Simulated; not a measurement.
# Si6Zr3Cu4, PBE: a self-consistent calculation at fixed positions

Program: an electronic-structure code (development build), plane waves with its own PAW datasets. The cell is strained, with displaced atoms. It was generated, and needn't be a real material.

## Input

Lengths are in Å, energies in eV and positions fractional. Keys for the starting density, mixing and convergence are left out.

```yaml
crystal:
  lattice:
    - [0.006067, 3.789738, 0.037174]
    - [3.7186, 0.006067, 0.029984]
    - [1.749141, 1.757565, -14.243545]
  atoms:
    - { symbol: Si, position: [0.869393, 0.861599, 0.291409] }
    - { symbol: Si, position: [0.141447, 0.157235, 0.706301] }
    - { symbol: Zr, position: [0.004844, 0.979952, 0.997728] }
    - { symbol: Si, position: [0.761561, 0.224713, 0.498959] }
    - { symbol: Si, position: [0.243823, 0.733147, 0.505463] }
    - { symbol: Si, position: [0.452827, 0.460448, 0.083387] }
    - { symbol: Si, position: [0.570928, 0.542979, 0.912955] }
    - { symbol: Cu, position: [0.602226, 0.119035, 0.8255] }
    - { symbol: Cu, position: [0.119935, 0.597747, 0.809787] }
    - { symbol: Cu, position: [0.416663, 0.919015, 0.176625] }
    - { symbol: Cu, position: [0.920876, 0.409397, 0.186219] }
    - { symbol: Zr, position: [0.345798, 0.332588, 0.347078] }
    - { symbol: Zr, position: [0.705661, 0.65362, 0.657329] }
kpoints:
  mp_grid: { grid: [5, 5, 2], shift: [0.0, 0.5, 0.0] }
magnetization:
  spin_polarized: false
scf:
  occupations: { method: fermi_dirac }
  lower_state_search: "off"
hamiltonian:
  pseudopotentials: { kind: paw }
  xc: pbe
basis:
  ecutwfc: 420
```

## Result

- Free energy: -42873.2860 eV per cell, -3297.9451 eV per atom (its zero depends on the PAW datasets)
- Energy extrapolated to zero smearing: -42873.2325 eV per cell
- Valence electrons: 136
- k-points at the start of the run: 26
- Spin: not polarised

Electrons near each atom are the smooth valence density's integral over a sphere (radii in Å: Si 1.40, Zr 1.40, Cu 1.40). The spheres may overlap, only waves up to 11 Å⁻¹ are summed, and the values aren't ionic charges.

| Atom | Electrons |
|---|---|
| Si 1 | 3.57 |
| Si 2 | 3.62 |
| Zr 3 | 10.01 |
| Si 4 | 3.29 |
| Si 5 | 3.29 |
| Si 6 | 3.73 |
| Si 7 | 3.87 |
| Cu 8 | 19.07 |
| Cu 9 | 19.04 |
| Cu 10 | 19.00 |
| Cu 11 | 19.00 |
| Zr 12 | 10.10 |
| Zr 13 | 10.16 |

Long-wave Fourier components of the smooth valence density, as its integral over the cell times exp(-iG·r), in electrons:

| h k l | d, Å | Re | Im |
|---|---|---|---|
| 0 0 1 | 14.274 | 26.6 | 0.58 |
| 0 0 2 | 7.137 | -40.4 | -0.04 |
| 0 0 3 | 4.758 | -39.9 | -0.57 |
| 1 0 0 | 3.766 | -0.51 | -0.73 |
| 1 0 1 | 3.747 | -2.46 | 0.10 |
| 0 1 0 | 3.695 | -2.62 | -1.95 |
| 0 1 1 | 3.680 | 1.67 | -2.59 |
| 0 0 4 | 3.568 | -9.02 | 1.07 |
| 1 0 -1 | 3.544 | 12.0 | -1.27 |
| 1 0 2 | 3.497 | 11.6 | -2.06 |
| 0 1 -1 | 3.482 | 16.9 | 2.18 |
| 0 1 2 | 3.445 | 21.5 | 1.46 |
| 1 0 -2 | 3.186 | -4.05 | 4.10 |
| 0 1 -2 | 3.139 | -1.04 | 1.76 |

This state isn't known to be the ground state.
